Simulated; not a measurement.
# Lu2Bi2O8, r2SCAN: a self-consistent calculation at fixed positions

Program: an electronic-structure code (development build), plane waves with its own PAW datasets. The cell is a known structure type with other elements put in, at an estimated volume. It was generated, and needn't be a real material.

## Input

Lengths are in Å, energies in eV and positions fractional. Keys for the starting density, mixing and convergence are left out.

```yaml
crystal:
  lattice:
    - [-3.59714, 3.59714, 3.223398]
    - [3.59714, -3.59714, 3.223398]
    - [3.59714, 3.59714, -3.223398]
  atoms:
    - { symbol: Lu, position: [0.875, 0.125, 0.75] }
    - { symbol: Lu, position: [0.125, 0.875, 0.25] }
    - { symbol: Bi, position: [0.625, 0.375, 0.25] }
    - { symbol: Bi, position: [0.375, 0.625, 0.75] }
    - { symbol: O, position: [0.6322, 0.1989, 0.4333] }
    - { symbol: O, position: [0.1989, 0.2656, 0.5667] }
    - { symbol: O, position: [0.2656, 0.1989, 0.0667] }
    - { symbol: O, position: [0.1989, 0.6322, 0.9333] }
    - { symbol: O, position: [0.3678, 0.8011, 0.5667] }
    - { symbol: O, position: [0.8011, 0.3678, 0.0667] }
    - { symbol: O, position: [0.7344, 0.8011, 0.9333] }
    - { symbol: O, position: [0.8011, 0.7344, 0.4333] }
kpoints:
  mp_grid: { grid: [4, 4, 4], shift: [0.5, 0.5, 0.5] }
magnetization:
  spin_polarized: false
scf:
  occupations: { method: fermi_dirac }
  lower_state_search: "off"
hamiltonian:
  pseudopotentials: { kind: paw }
  xc: r2scan
basis:
  ecutwfc: 500
```

## Result

- Free energy: -58851.3516 eV per cell, -4904.2793 eV per atom (its zero depends on the PAW datasets)
- Energy extrapolated to zero smearing: -58851.3516 eV per cell
- Valence electrons: 128
- k-points at the start of the run: 11
- Spin: not polarised

Electrons near each atom are the smooth valence density's integral over a sphere (radii in Å: Lu 1.40, Bi 1.40, O 0.95). The spheres may overlap, only waves up to 11 Å⁻¹ are summed, and the values aren't ionic charges.

| Atom | Electrons |
|---|---|
| Lu 1 | 22.76 |
| Lu 2 | 22.76 |
| Bi 3 | 15.36 |
| Bi 4 | 15.36 |
| O 5 | 5.95 |
| O 6 | 5.95 |
| O 7 | 5.95 |
| O 8 | 5.95 |
| O 9 | 5.95 |
| O 10 | 5.95 |
| O 11 | 5.95 |
| O 12 | 5.95 |

Long-wave Fourier components of the smooth valence density, as its integral over the cell times exp(-iG·r), in electrons:

| h k l | d, Å | Re | Im |
|---|---|---|---|
| 1 0 0 | 4.801 | 12.5 | 0.00 |
| 1 0 -1 | 4.801 | 12.5 | 0.00 |
| 0 1 0 | 4.801 | 12.5 | 0.00 |
| 0 1 -1 | 4.801 | -12.5 | 0.00 |
| 1 -1 1 | 3.597 | -62.4 | 0.00 |
| 1 -1 -1 | 3.597 | 62.4 | 0.00 |
| 1 0 -2 | 2.879 | -2.48 | 0.00 |
| 2 -1 0 | 2.879 | -2.48 | 0.00 |
| 2 -1 -1 | 2.879 | 2.48 | 0.00 |
| 0 1 1 | 2.879 | 2.48 | 0.00 |
| 0 1 -2 | 2.879 | -2.48 | 0.00 |
| 1 0 1 | 2.879 | -2.48 | 0.00 |
| 1 -2 0 | 2.879 | -2.48 | 0.00 |
| 1 -2 1 | 2.879 | -2.48 | 0.00 |

This state isn't known to be the ground state.
